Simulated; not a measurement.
# Al2HgSe4, r2SCANh: a self-consistent calculation at fixed positions

Program: an electronic-structure code (development build), plane waves with its own PAW datasets. The cell is a crystal's, with a point defect. It was generated, and needn't be a real material.

## Input

Lengths are in Å, energies in eV and positions fractional. Keys for the starting density, mixing and convergence are left out.

```yaml
crystal:
  lattice:
    - [0.017157, 5.687821, 0.032119]
    - [5.710847, 0.017157, 0.017759]
    - [2.847294, 2.822272, -5.31931]
  atoms:
    - { symbol: Al, position: [0.728823, 0.273181, 0.484401] }
    - { symbol: Hg, position: [0.986592, 0.953788, 0.045146] }
    - { symbol: Se, position: [0.399532, 0.397393, 0.758752] }
    - { symbol: Se, position: [0.577345, 0.096578, 0.26057] }
    - { symbol: Al, position: [0.858121, 0.862357, 0.701638] }
    - { symbol: Se, position: [0.095528, 0.560989, 0.295312] }
    - { symbol: Se, position: [0.524798, 0.509083, 0.984954] }
kpoints:
  mp_grid: { grid: [2, 2, 2], shift: [0, 0, 0] }
magnetization:
  spin_polarized: false
scf:
  occupations: { method: fermi_dirac, width: 0.0144 }
hamiltonian:
  pseudopotentials: { kind: paw }
  xc: r2scanh
total_charge: -1
basis:
  ecutwfc: 500
```

## Result

The hybrid ran on the mesh above. Its free energy and density were then corrected to a 4×4×4 mesh, by adding the change that an r2SCAN run showed between the two meshes.

- Free energy: -36808.0843 eV per cell, -5258.2978 eV per atom (its zero depends on the PAW datasets)
- Valence electrons: 91
- k-points at the start of the run: 8
- Spin: not polarised

Electrons near each atom are the smooth valence density's integral over a sphere (radii in Å: Al 1.40, Hg 1.40, Se 1.40). The spheres may overlap, only waves up to 11 Å⁻¹ are summed, and the values aren't ionic charges.

| Atom | Electrons |
|---|---|
| Al 1 | 2.51 |
| Hg 2 | 18.79 |
| Se 3 | 15.31 |
| Se 4 | 15.21 |
| Al 5 | 2.19 |
| Se 6 | 15.42 |
| Se 7 | 15.46 |

Long-wave Fourier components of the smooth valence density, as its integral over the cell times exp(-iG·r), in electrons:

| h k l | d, Å | Re | Im |
|---|---|---|---|
| 0 0 1 | 5.344 | 23.7 | -15.2 |
| 0 1 0 | 5.050 | -9.19 | -5.69 |
| 1 0 0 | 5.045 | -7.82 | -2.98 |
| 0 1 1 | 5.024 | 9.16 | -9.37 |
| 1 0 1 | 4.997 | 5.53 | -11.9 |
| 1 1 1 | 4.042 | 37.5 | 12.6 |
| 1 -1 0 | 4.018 | 14.9 | -3.40 |
| 1 1 0 | 3.243 | 15.6 | 33.6 |
| 1 -1 -1 | 3.217 | 28.2 | -35.8 |
| 1 -1 1 | 3.206 | 28.9 | 27.1 |
| 1 1 2 | 3.205 | 24.8 | -35.7 |
| 1 0 -1 | 3.035 | -6.35 | 15.3 |
| 0 1 -1 | 3.031 | -2.27 | 15.4 |
| 0 1 2 | 3.014 | 8.83 | -1.78 |

This state isn't known to be the ground state.
